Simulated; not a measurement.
# Sm2Au4Si4, r2SCAN: a self-consistent calculation at fixed positions

Program: an electronic-structure code (development build), plane waves with its own PAW datasets. The cell is a known structure type with other elements put in, at an estimated volume. It was generated, and needn't be a real material.

## Input

Lengths are in Å, energies in eV and positions fractional. Keys for the starting density, mixing and convergence are left out.

```yaml
crystal:
  lattice:
    - [4.33552607, 4.33552607, 0.0]
    - [-4.33552607, 4.33552607, 0.0]
    - [2.16776304, 2.16776304, -5.19885695]
  atoms:
    - { symbol: Sm, position: [0.0, 0.0, 0.0], spin: 5.0 }
    - { symbol: Sm, position: [0.5, 0.5, 0.0], spin: -5.0 }
    - { symbol: Au, position: [0.0, 0.75, 0.5], spin: 0.0 }
    - { symbol: Au, position: [0.5, 0.25, 0.5], spin: 0.0 }
    - { symbol: Au, position: [0.0, 0.25, 0.5], spin: 0.0 }
    - { symbol: Au, position: [0.5, 0.75, 0.5], spin: 0.0 }
    - { symbol: Si, position: [0.3312, 0.0, 0.3376], spin: 0.0 }
    - { symbol: Si, position: [0.8312, 0.5, 0.3376], spin: 0.0 }
    - { symbol: Si, position: [0.1688, 0.5, 0.6624], spin: 0.0 }
    - { symbol: Si, position: [0.6688, 0.0, 0.6624], spin: 0.0 }
kpoints:
  mp_grid: { grid: [4, 3, 4], shift: [0.0, 0.5, 0.0] }
magnetization:
  spin_polarized: true
scf:
  occupations: { method: fermi_dirac }
hamiltonian:
  pseudopotentials: { kind: paw }
  xc: r2scan
basis:
  ecutwfc: 500
```

## Result

- Free energy: -71727.4111 eV per cell, -7172.7411 eV per atom (its zero depends on the PAW datasets)
- Energy extrapolated to zero smearing: -71727.2866 eV per cell
- Valence electrons: 124
- k-points at the start of the run: 26 (the crystal's symmetry wasn't imposed)
- Spin: collinear
- Total spin moment of the cell: about 0.0 μB

Electrons near each atom are the smooth valence density's integral over a sphere (radii in Å: Sm 1.40, Au 1.40, Si 1.40). The spheres may overlap, only waves up to 11 Å⁻¹ are summed, and the values aren't ionic charges. The spin moments are the program's own, from other spheres that don't overlap.

| Atom | Electrons | Spin moment, μB |
|---|---|---|
| Sm 1 | 13.67 | 5.69 |
| Sm 2 | 13.67 | -5.69 |
| Au 3 | 18.43 | 0.00 |
| Au 4 | 18.43 | 0.00 |
| Au 5 | 18.43 | 0.00 |
| Au 6 | 18.43 | 0.00 |
| Si 7 | 3.99 | 0.00 |
| Si 8 | 3.99 | 0.00 |
| Si 9 | 3.99 | 0.00 |
| Si 10 | 3.99 | 0.00 |

Long-wave Fourier components of the smooth valence density, as its integral over the cell times exp(-iG·r), in electrons:

| h k l | d, Å | Re | Im |
|---|---|---|---|
| 0 0 1 | 5.199 | -44.1 | 0.00 |
| 1 1 1 | 4.002 | 18.0 | 0.00 |
| 1 -1 1 | 4.002 | 18.0 | 0.00 |
| 1 1 0 | 4.002 | 18.0 | 0.00 |
| 1 -1 0 | 4.002 | 18.0 | 0.00 |
| 0 2 0 | 3.066 | -25.4 | 0.00 |
| 2 0 1 | 3.066 | -25.5 | 0.00 |
| 1 1 2 | 2.707 | 18.6 | 0.00 |
| 1 -1 2 | 2.707 | 18.6 | 0.00 |
| 1 1 -1 | 2.707 | 18.6 | 0.00 |
| 1 -1 -1 | 2.707 | 18.6 | 0.00 |
| 2 0 2 | 2.641 | 55.1 | 0.00 |
| 0 2 1 | 2.641 | 55.2 | 0.00 |
| 0 2 -1 | 2.641 | 55.1 | 0.00 |

This state isn't known to be the ground state. An open f shell has many self-consistent states, and a run often ends in a higher one.
